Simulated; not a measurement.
# PGa, r2SCAN: a self-consistent calculation at fixed positions

Program: an electronic-structure code (development build), plane waves with its own PAW datasets. The cell is a known structure type with other elements put in, then strained and with its atoms displaced. It was generated, and needn't be a real material.

## Input

Lengths are in Å, energies in eV and positions fractional. Keys for the starting density, mixing and convergence are left out.

```yaml
crystal:
  lattice:
    - [0.019614, 2.730019, 2.702302]
    - [2.691174, 0.025054, 2.696862]
    - [2.590752, 2.624158, 0.125476]
  atoms:
    - { symbol: P, position: [0.272593, 0.252856, 0.204216] }
    - { symbol: Ga, position: [0.095619, 0.000134, 0.034249] }
kpoints:
  mp_grid: { grid: [6, 6, 6], shift: [0.0, 0.5, 0.0] }
magnetization:
  spin_polarized: false
scf:
  occupations: { method: fermi_dirac }
  lower_state_search: "off"
hamiltonian:
  pseudopotentials: { kind: paw }
  xc: r2scan
basis:
  ecutwfc: 500
```

## Result

- Free energy: -4548.4217 eV per cell, -2274.2109 eV per atom (its zero depends on the PAW datasets)
- Energy extrapolated to zero smearing: -4548.4189 eV per cell
- Valence electrons: 18
- k-points at the start of the run: 108
- Spin: not polarised

Electrons near each atom are the smooth valence density's integral over a sphere (radii in Å: P 1.39, Ga 1.40). The spheres may overlap, only waves up to 11 Å⁻¹ are summed, and the values aren't ionic charges.

| Atom | Electrons |
|---|---|
| P 1 | 5.16 |
| Ga 2 | 12.69 |

Long-wave Fourier components of the smooth valence density, as its integral over the cell times exp(-iG·r), in electrons:

| h k l | d, Å | Re | Im |
|---|---|---|---|
| 1 1 1 | 3.117 | 6.05 | -4.68 |
| 1 0 0 | 3.085 | 7.32 | -7.12 |
| 0 1 0 | 3.079 | 9.18 | -1.99 |
| 0 0 1 | 2.925 | 9.22 | -3.57 |
| 1 0 1 | 2.661 | 4.46 | -6.37 |
| 1 1 0 | 2.632 | 5.63 | -4.59 |
| 0 1 1 | 2.628 | 6.95 | -2.16 |
| 2 1 1 | 1.921 | 1.14 | -6.62 |
| 1 2 1 | 1.905 | 4.59 | -4.80 |
| 1 -1 0 | 1.901 | 5.71 | -3.82 |
| 1 1 2 | 1.841 | 3.30 | -5.52 |
| 0 1 -1 | 1.826 | 6.40 | 1.36 |
| 1 0 -1 | 1.818 | 6.06 | -2.47 |
| 2 0 1 | 1.631 | 0.74 | -5.90 |

This state isn't known to be the ground state.
